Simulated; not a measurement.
# Ru4Sb8, PBE: a self-consistent calculation at fixed positions

Program: an electronic-structure code (development build), plane waves with its own PAW datasets. The cell is strained, with displaced atoms. It was generated, and needn't be a real material.

## Input

Lengths are in Å, energies in eV and positions fractional. Keys for the starting density, mixing and convergence are left out.

```yaml
crystal:
  lattice:
    - [6.085663, 0.104531, 0.150627]
    - [0.117229, 6.319904, -0.146787]
    - [0.160918, -0.13983, 6.484326]
  atoms:
    - { symbol: Ru, position: [0.994518, 0.998336, 0.999058] }
    - { symbol: Ru, position: [0.992891, 0.000646, 0.499376] }
    - { symbol: Ru, position: [0.504509, 0.502455, 0.246221] }
    - { symbol: Ru, position: [0.504563, 0.502789, 0.756055] }
    - { symbol: Sb, position: [0.181451, 0.364443, 0.981991] }
    - { symbol: Sb, position: [0.188058, 0.365028, 0.492007] }
    - { symbol: Sb, position: [0.814294, 0.643235, 0.99672] }
    - { symbol: Sb, position: [0.806, 0.642299, 0.504373] }
    - { symbol: Sb, position: [0.684957, 0.143441, 0.247576] }
    - { symbol: Sb, position: [0.679477, 0.142885, 0.755937] }
    - { symbol: Sb, position: [0.316797, 0.855797, 0.237483] }
    - { symbol: Sb, position: [0.318042, 0.858982, 0.74229] }
kpoints:
  mp_grid: { grid: [3, 3, 3], shift: [0.5, 0.5, 0.0] }
magnetization:
  spin_polarized: false
scf:
  occupations: { method: fermi_dirac }
  lower_state_search: "off"
hamiltonian:
  pseudopotentials: { kind: paw }
  xc: pbe
basis:
  ecutwfc: 420
```

## Result

- Free energy: -75391.8081 eV per cell, -6282.6507 eV per atom (its zero depends on the PAW datasets)
- Energy extrapolated to zero smearing: -75391.7505 eV per cell
- Valence electrons: 184
- k-points at the start of the run: 14
- Spin: not polarised

Electrons near each atom are the smooth valence density's integral over a sphere (radii in Å: Ru 1.40, Sb 1.40). The spheres may overlap, only waves up to 11 Å⁻¹ are summed, and the values aren't ionic charges.

| Atom | Electrons |
|---|---|
| Ru 1 | 15.41 |
| Ru 2 | 15.33 |
| Ru 3 | 15.44 |
| Ru 4 | 15.50 |
| Sb 5 | 13.24 |
| Sb 6 | 13.21 |
| Sb 7 | 13.30 |
| Sb 8 | 13.26 |
| Sb 9 | 13.31 |
| Sb 10 | 13.31 |
| Sb 11 | 13.27 |
| Sb 12 | 13.28 |

Long-wave Fourier components of the smooth valence density, as its integral over the cell times exp(-iG·r), in electrons:

| h k l | d, Å | Re | Im |
|---|---|---|---|
| 0 0 1 | 6.473 | 1.90 | 1.48 |
| 0 1 0 | 6.312 | -0.94 | 1.29 |
| 1 0 0 | 6.077 | -1.46 | 2.22 |
| 0 1 -1 | 4.627 | -0.26 | 0.65 |
| 1 0 1 | 4.547 | 0.07 | 0.26 |
| 1 1 0 | 4.462 | 27.7 | 0.26 |
| 0 1 1 | 4.418 | 0.10 | -0.50 |
| 1 0 -1 | 4.322 | -0.48 | 0.03 |
| 1 -1 0 | 4.298 | 26.7 | 1.29 |
| 1 -1 1 | 3.697 | -0.64 | 0.09 |
| 1 1 1 | 3.682 | 0.82 | -1.32 |
| 1 1 -1 | 3.666 | 0.85 | 2.00 |
| 1 -1 -1 | 3.475 | -1.09 | -0.77 |
| 0 0 2 | 3.237 | -0.11 | 1.46 |

This state isn't known to be the ground state.
